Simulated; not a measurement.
# TiAs2, PBE with spin-orbit coupling: a self-consistent calculation at fixed positions

Program: an electronic-structure code (development build), plane waves with its own PAW datasets. The cell is a known structure type with other elements put in, then strained and with its atoms displaced. It was generated, and needn't be a real material.

## Input

Lengths are in Å, energies in eV and positions fractional. Keys for the starting density, mixing and convergence are left out.

```yaml
crystal:
  lattice:
    - [-2.441844, 2.625182, 0.016461]
    - [2.408841, 0.000689, 4.988961]
    - [2.410933, 2.596541, -0.000658]
  atoms:
    - { symbol: Ti, position: [0.095799, 0.038101, 0.977137], spin: 1, spin_axis: [0.68043, 0.73281, -0.00019] }
    - { symbol: As, position: [0.373804, 0.694283, 0.721343] }
    - { symbol: As, position: [0.600312, 0.324864, 0.30812] }
kpoints:
  mp_grid: { grid: [5, 4, 5], shift: [0.0, 0.5, 0.5] }
magnetization:
  noncollinear: true
  spin_orbit: true
scf:
  occupations: { method: fermi_dirac, width: 0.0609 }
hamiltonian:
  pseudopotentials: { kind: paw_fr }
  xc: pbe
basis:
  ecutwfc: 420
```

## Result

- Free energy: -12212.6677 eV per cell, -4070.8892 eV per atom (its zero depends on the PAW datasets)
- Energy extrapolated to zero smearing: -12212.6528 eV per cell
- Valence electrons: 42
- k-points at the start of the run: 100
- Spin: spinor wavefunctions, with every site's spin moment under 0.01 μB

Electrons near each atom are the smooth valence density's integral over a sphere (radii in Å: Ti 1.40, As 1.40). The spheres may overlap, only waves up to 11 Å⁻¹ are summed, and the values aren't ionic charges.

| Atom | Electrons |
|---|---|
| Ti 1 | 10.63 |
| As 2 | 13.80 |
| As 3 | 13.93 |

Long-wave Fourier components of the smooth valence density, as its integral over the cell times exp(-iG·r), in electrons:

| h k l | d, Å | Re | Im |
|---|---|---|---|
| 0 1 0 | 4.997 | -0.69 | -1.71 |
| 1 0 0 | 3.377 | -9.82 | -5.83 |
| 1 -1 0 | 3.357 | 1.00 | -3.78 |
| 0 0 1 | 3.333 | 1.96 | 1.67 |
| 0 1 1 | 3.331 | -8.65 | 1.80 |
| 1 0 1 | 2.611 | 20.8 | -3.02 |
| 0 2 0 | 2.499 | -6.41 | -1.44 |
| 1 1 0 | 2.449 | 19.4 | -4.20 |
| 1 -2 0 | 2.426 | 22.7 | 2.67 |
| 1 -1 -1 | 2.426 | 21.7 | 1.04 |
| 0 1 -1 | 2.425 | 22.5 | -1.70 |
| 0 2 1 | 2.423 | 20.3 | -5.13 |
| 1 1 1 | 2.320 | 7.23 | -3.86 |
| 1 -1 1 | 2.308 | -8.13 | -1.91 |

This state isn't known to be the ground state.
